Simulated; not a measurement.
# Cu2Ag2Se2, PBE with spin-orbit coupling: a self-consistent calculation at fixed positions

Program: an electronic-structure code (development build), plane waves with its own PAW datasets. The cell is a known structure type with other elements put in, then strained and with its atoms displaced. It was generated, and needn't be a real material.

## Input

Lengths are in Å, energies in eV and positions fractional. Keys for the starting density, mixing and convergence are left out.

```yaml
crystal:
  lattice:
    - [2.081564, 3.395604, -0.002719]
    - [2.084989, -3.397706, 0.001415]
    - [0.00256, 0.004977, -8.182453]
  atoms:
    - { symbol: Cu, position: [0.447626, 0.567701, 0.73686], spin: 1, spin_axis: [0.00031, 0.00061, -1.0] }
    - { symbol: Cu, position: [0.564016, 0.372355, 0.252207], spin: 1, spin_axis: [0.00031, 0.00061, -1.0] }
    - { symbol: Ag, position: [0.952987, 0.951758, 0.507418] }
    - { symbol: Ag, position: [0.004001, 0.004516, 0.993712] }
    - { symbol: Se, position: [0.80846, 0.239971, 0.780697] }
    - { symbol: Se, position: [0.243443, 0.80057, 0.266141] }
kpoints:
  mp_grid: { grid: [5, 5, 3], shift: [0.5, 0.5, 0.5] }
magnetization:
  noncollinear: true
  spin_orbit: true
scf:
  occupations: { method: methfessel_paxton, width: 0.0506 }
hamiltonian:
  pseudopotentials: { kind: paw_fr }
  xc: pbe
basis:
  ecutwfc: 420
```

## Result

- Free energy: -39374.7215 eV per cell, -6562.4536 eV per atom (its zero depends on the PAW datasets)
- Energy extrapolated to zero smearing: -39374.7215 eV per cell
- Valence electrons: 108
- k-points at the start of the run: 75
- Spin: spinor wavefunctions, with every site's spin moment under 0.01 μB

Electrons near each atom are the smooth valence density's integral over a sphere (radii in Å: Cu 1.40, Ag 1.40, Se 1.40). The spheres may overlap, only waves up to 11 Å⁻¹ are summed, and the values aren't ionic charges.

| Atom | Electrons |
|---|---|
| Cu 1 | 18.65 |
| Cu 2 | 18.82 |
| Ag 3 | 18.03 |
| Ag 4 | 18.13 |
| Se 5 | 15.35 |
| Se 6 | 15.42 |

Long-wave Fourier components of the smooth valence density, as the integral over the cell of the density times exp(-iG·r), in electrons:

| h k l | d, Å | Re | Im |
|---|---|---|---|
| 0 0 1 | 8.182 | -0.40 | 1.28 |
| 0 0 2 | 4.091 | -26.7 | 4.94 |
| 0 1 0 | 3.553 | 6.95 | -1.58 |
| 1 0 0 | 3.550 | 3.18 | 3.98 |
| 1 -1 0 | 3.397 | 22.4 | -3.08 |
| 0 1 -1 | 3.259 | -3.10 | -3.07 |
| 0 1 1 | 3.259 | 6.41 | -13.0 |
| 1 0 1 | 3.258 | -8.57 | 3.65 |
| 1 0 -1 | 3.255 | 13.9 | -5.03 |
| 1 -1 1 | 3.139 | -34.3 | 7.89 |
| 1 -1 -1 | 3.136 | 30.6 | -6.21 |
| 0 0 3 | 2.728 | 1.51 | 4.64 |
| 1 0 2 | 2.683 | 42.3 | 6.36 |
| 0 1 -2 | 2.683 | 37.4 | 4.80 |

This state isn't known to be the ground state.
